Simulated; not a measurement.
# LuN, r2SCAN: a self-consistent calculation at fixed positions

Program: an electronic-structure code (development build), plane waves with its own PAW datasets. The cell is a known structure type with other elements put in, then strained and with its atoms displaced. It was generated, and needn't be a real material.

## Input

Lengths are in Å, energies in eV and positions fractional. Keys for the starting density, mixing and convergence are left out.

```yaml
crystal:
  lattice:
    - [-0.049728, 2.295633, 2.321711]
    - [2.272818, -0.009639, 2.281623]
    - [2.329643, 2.312369, -0.066464]
  atoms:
    - { symbol: Lu, position: [0.995345, 0.055842, 0.958007] }
    - { symbol: "N", position: [0.463622, 0.56407, 0.438965] }
kpoints:
  mp_grid: { grid: [7, 7, 7], shift: [0.0, 0.0, 0.5] }
magnetization:
  spin_polarized: false
scf:
  occupations: { method: fermi_dirac }
  lower_state_search: "off"
hamiltonian:
  pseudopotentials: { kind: paw }
  xc: r2scan
basis:
  ecutwfc: 500
```

## Result

- Free energy: -15132.5474 eV per cell, -7566.2737 eV per atom (its zero depends on the PAW datasets)
- Energy extrapolated to zero smearing: -15132.5472 eV per cell
- Valence electrons: 30
- k-points at the start of the run: 172
- Spin: not polarised

Electrons near each atom are the smooth valence density's integral over a sphere (radii in Å: Lu 1.40, N 1.02). The spheres may overlap, only waves up to 11 Å⁻¹ are summed, and the values aren't ionic charges.

| Atom | Electrons |
|---|---|
| Lu 1 | 23.29 |
| N 2 | 5.02 |

Long-wave Fourier components of the smooth valence density, as the integral over the cell of the density times exp(-iG·r), in electrons:

| h k l | d, Å | Re | Im |
|---|---|---|---|
| 0 0 1 | 2.736 | 12.7 | 3.02 |
| 1 0 0 | 2.710 | 13.0 | -0.27 |
| 0 1 0 | 2.649 | 12.1 | -4.25 |
| 1 1 1 | 2.634 | 12.8 | -1.58 |
| 1 1 0 | 2.333 | 16.5 | -5.05 |
| 0 1 1 | 2.324 | 17.1 | -1.30 |
| 1 0 1 | 2.309 | 15.9 | 5.72 |
| 1 0 -1 | 1.685 | 11.3 | -2.59 |
| 0 1 -1 | 1.650 | 9.02 | -6.65 |
| 1 1 2 | 1.640 | 10.7 | 2.75 |
| 1 -1 0 | 1.636 | 10.1 | 4.40 |
| 2 1 1 | 1.632 | 10.9 | 0.28 |
| 1 2 1 | 1.610 | 9.99 | -4.03 |
| 1 1 -1 | 1.428 | 5.84 | -3.92 |

This state isn't known to be the ground state.
